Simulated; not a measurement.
# Ca8As4, PBE: a self-consistent calculation at fixed positions

Program: an electronic-structure code (development build), plane waves with its own PAW datasets. The cell is strained, with displaced atoms. It was generated, and needn't be a real material.

## Input

Lengths are in Å, energies in eV and positions fractional. Keys for the starting density, mixing and convergence are left out.

```yaml
crystal:
  lattice:
    - [-2.238935, 2.262266, 7.860969]
    - [4.539057, 0.034471, 0.00795]
    - [0.068942, 9.008035, 0.032722]
  atoms:
    - { symbol: Ca, position: [0.003522, 0.003124, 0.246743] }
    - { symbol: Ca, position: [0.999196, 0.995911, 0.742462] }
    - { symbol: Ca, position: [0.00058, 0.511072, 0.003611] }
    - { symbol: Ca, position: [0.000621, 0.480217, 0.496601] }
    - { symbol: Ca, position: [0.649638, 0.326941, 0.8424] }
    - { symbol: Ca, position: [0.655713, 0.321122, 0.335753] }
    - { symbol: Ca, position: [0.344365, 0.680798, 0.673299] }
    - { symbol: Ca, position: [0.350299, 0.681281, 0.16397] }
    - { symbol: As, position: [0.263432, 0.13988, 0.938784] }
    - { symbol: As, position: [0.277228, 0.146713, 0.437119] }
    - { symbol: As, position: [0.730166, 0.890463, 0.560723] }
    - { symbol: As, position: [0.72845, 0.867897, 0.078266] }
kpoints:
  mp_grid: { grid: [3, 4, 2], shift: [0.0, 0.5, 0.0] }
magnetization:
  spin_polarized: false
scf:
  occupations: { method: fermi_dirac }
  lower_state_search: "off"
hamiltonian:
  pseudopotentials: { kind: paw }
  xc: pbe
basis:
  ecutwfc: 420
```

## Result

- Free energy: -33970.5862 eV per cell, -2830.8822 eV per atom (its zero depends on the PAW datasets)
- Energy extrapolated to zero smearing: -33970.5354 eV per cell
- Valence electrons: 140
- k-points at the start of the run: 12
- Spin: not polarised

Electrons near each atom are the smooth valence density's integral over a sphere (radii in Å: Ca 1.40, As 1.40). The spheres may overlap, only waves up to 11 Å⁻¹ are summed, and the values aren't ionic charges.

| Atom | Electrons |
|---|---|
| Ca 1 | 8.57 |
| Ca 2 | 8.54 |
| Ca 3 | 8.56 |
| Ca 4 | 8.55 |
| Ca 5 | 8.38 |
| Ca 6 | 8.42 |
| Ca 7 | 8.40 |
| Ca 8 | 8.40 |
| As 9 | 14.10 |
| As 10 | 14.07 |
| As 11 | 14.08 |
| As 12 | 14.08 |

Long-wave Fourier components of the smooth valence density, as its integral over the cell times exp(-iG·r), in electrons:

| h k l | d, Å | Re | Im |
|---|---|---|---|
| 0 0 1 | 8.642 | -0.09 | -1.93 |
| 1 0 0 | 7.857 | 8.17 | -0.20 |
| 1 0 1 | 6.854 | 1.86 | -0.67 |
| 1 0 -1 | 5.137 | -1.45 | -1.23 |
| 0 1 0 | 4.364 | 20.5 | -2.56 |
| 1 -1 0 | 4.356 | 17.5 | 2.33 |
| 1 0 2 | 4.337 | 18.6 | -1.86 |
| 0 0 2 | 4.321 | 19.2 | -1.78 |
| 0 1 1 | 4.048 | -1.25 | 2.30 |
| 2 0 1 | 4.029 | 0.12 | -1.13 |
| 1 -1 1 | 3.996 | 1.51 | -3.00 |
| 2 0 0 | 3.928 | -27.5 | -0.47 |
| 1 -1 -1 | 3.792 | 0.53 | -1.54 |
| 0 1 -1 | 3.760 | -2.00 | 2.61 |

This state isn't known to be the ground state.
